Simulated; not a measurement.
# FeCr2, r2SCAN: a self-consistent calculation at fixed positions

Program: an electronic-structure code (development build), plane waves with its own PAW datasets. The cell is a known structure type with other elements put in, at an estimated volume. It was generated, and needn't be a real material.

## Input

Lengths are in Å, energies in eV and positions fractional. Keys for the starting density, mixing and convergence are left out.

```yaml
crystal:
  lattice:
    - [1.47699605, 2.5582312, 0.0]
    - [-1.47699605, 2.5582312, 0.0]
    - [0.0, -1.70548479, 4.82430562]
  atoms:
    - { symbol: Fe, position: [0.0, 0.0, 0.0] }
    - { symbol: Cr, position: [0.25, 0.25, 0.75] }
    - { symbol: Cr, position: [0.75, 0.75, 0.25] }
kpoints:
  mp_grid: { grid: [7, 7, 4], shift: [0.0, 0.0, 0.5] }
magnetization:
  spin_polarized: false
scf:
  occupations: { method: fermi_dirac }
  lower_state_search: "off"
hamiltonian:
  pseudopotentials: { kind: paw }
  xc: r2scan
basis:
  ecutwfc: 500
```

## Result

- Free energy: -11246.4778 eV per cell, -3748.8259 eV per atom (its zero depends on the PAW datasets)
- Energy extrapolated to zero smearing: -11246.4180 eV per cell
- Valence electrons: 44
- k-points at the start of the run: 56
- Spin: not polarised

Electrons near each atom are the smooth valence density's integral over a sphere (radii in Å: Fe 1.40, Cr 1.40). The spheres may overlap, only waves up to 11 Å⁻¹ are summed, and the values aren't ionic charges.

| Atom | Electrons |
|---|---|
| Fe 1 | 17.73 |
| Cr 2 | 14.16 |
| Cr 3 | 14.16 |

Long-wave Fourier components of the smooth valence density, as its integral over the cell times exp(-iG·r), in electrons:

| h k l | d, Å | Re | Im |
|---|---|---|---|
| 0 0 1 | 4.824 | 14.0 | 0.00 |
| 0 1 0 | 2.519 | 10.3 | 0.00 |
| 1 1 -1 | 2.519 | 10.3 | 0.00 |
| 1 0 0 | 2.519 | 10.3 | 0.00 |
| 0 0 2 | 2.412 | -5.94 | 0.00 |
| 1 1 0 | 2.412 | -5.90 | 0.00 |
| 0 1 -1 | 2.412 | -5.90 | 0.00 |
| 1 0 -1 | 2.412 | -5.90 | 0.00 |
| 1 1 -2 | 2.089 | 22.5 | 0.00 |
| 0 1 1 | 2.089 | 22.5 | 0.00 |
| 1 0 1 | 2.089 | 22.5 | 0.00 |
| 0 1 -2 | 1.917 | 7.90 | 0.00 |
| 1 1 1 | 1.917 | 7.90 | 0.00 |
| 1 0 -2 | 1.917 | 7.90 | 0.00 |

This state isn't known to be the ground state.
